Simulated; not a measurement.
# BaN4H12, a composed functional: a self-consistent calculation at fixed positions

Program: an electronic-structure code (development build), plane waves with its own PAW datasets. The system is an isolated atom, molecule or cluster in a periodic box.

## Input

Lengths are in Å, energies in eV and positions fractional. Keys for the starting density, mixing and convergence are left out.

```yaml
crystal:
  lattice:
    - [13.780528, 0.0, 0.0]
    - [0.0, 13.472715, 0.0]
    - [0.0, 0.0, 13.740863]
  atoms:
    - { symbol: Ba, position: [0.494727495, 0.500001076, 0.523116145] }
    - { symbol: "N", position: [0.34687766, 0.363698567, 0.497212062] }
    - { symbol: H, position: [0.287443249, 0.381662, 0.545681028] }
    - { symbol: H, position: [0.313883327, 0.359591921, 0.432349854] }
    - { symbol: H, position: [0.365640255, 0.294010506, 0.510782978] }
    - { symbol: "N", position: [0.51820555, 0.590437779, 0.340771283] }
    - { symbol: H, position: [0.461699011, 0.624465084, 0.318960512] }
    - { symbol: H, position: [0.577371682, 0.637945324, 0.352418762] }
    - { symbol: H, position: [0.536814992, 0.536467759, 0.288273001] }
    - { symbol: "N", position: [0.651398062, 0.400677423, 0.572640026] }
    - { symbol: H, position: [0.650605804, 0.365785366, 0.644648729] }
    - { symbol: H, position: [0.673686329, 0.341352706, 0.517956489] }
    - { symbol: H, position: [0.712556751, 0.44906335, 0.576054388] }
    - { symbol: "N", position: [0.452235873, 0.635057019, 0.655862556] }
    - { symbol: H, position: [0.381023274, 0.619436864, 0.682785522] }
    - { symbol: H, position: [0.493444791, 0.631379709, 0.711726999] }
    - { symbol: H, position: [0.439133445, 0.705989494, 0.626803896] }
kpoints:
  mp_grid: { grid: [1, 1, 1], shift: [0.0, 0.0, 0.0] }
magnetization:
  spin_polarized: false
scf:
  occupations: { method: gaussian, width: 0.1693 }
  lower_state_search: "off"
hamiltonian:
  pseudopotentials: { kind: paw }
  xc: { exchange: { pbe: 0.4, rpw86: 0.6 }, correlation: lyp }
basis:
  ecutwfc: 420
```

## Result

- Free energy: -7721.8922 eV per cell, -454.2290 eV per atom (its zero depends on the PAW datasets)
- Energy extrapolated to zero smearing: -7721.8921 eV per cell
- Valence electrons: 42
- k-points at the start of the run: 1
- Spin: not polarised

Electrons near each atom are the smooth valence density's integral over a sphere (radii in Å: Ba 1.40, N 1.02, H 0.66). The spheres may overlap, only waves up to 11 Å⁻¹ are summed, and the values aren't ionic charges.

| Atom | Electrons |
|---|---|
| Ba 1 | 7.34 |
| N 2 | 5.44 |
| H 3 | 0.84 |
| H 4 | 0.99 |
| H 5 | 1.01 |
| N 6 | 5.46 |
| H 7 | 1.09 |
| H 8 | 0.90 |
| H 9 | 0.89 |
| N 10 | 5.24 |
| H 11 | 0.82 |
| H 12 | 0.76 |
| H 13 | 0.87 |
| N 14 | 5.45 |
| H 15 | 0.87 |
| H 16 | 1.07 |
| H 17 | 0.89 |

Long-wave Fourier components of the smooth valence density, as its integral over the cell times exp(-iG·r), in electrons:

| h k l | d, Å | Re | Im |
|---|---|---|---|
| 1 0 0 | 13.780 | -32.3 | -1.76 |
| 0 0 1 | 13.741 | -31.6 | 4.57 |
| 0 1 0 | 13.473 | -31.4 | -0.49 |
| 1 0 1 | 9.730 | 23.3 | -0.83 |
| 1 0 -1 | 9.730 | 23.4 | 4.29 |
| 1 1 0 | 9.634 | 24.9 | -3.85 |
| 1 -1 0 | 9.634 | 24.4 | 3.88 |
| 0 1 1 | 9.620 | 24.4 | 2.00 |
| 0 1 -1 | 9.620 | 23.3 | 7.09 |
| 1 1 1 | 7.888 | -17.0 | 4.20 |
| 1 1 -1 | 7.888 | -17.7 | -5.12 |
| 1 -1 1 | 7.888 | -18.6 | -2.51 |
| 1 -1 -1 | 7.888 | -19.1 | 2.65 |
| 2 0 0 | 6.890 | 13.6 | 2.83 |

This state isn't known to be the ground state.
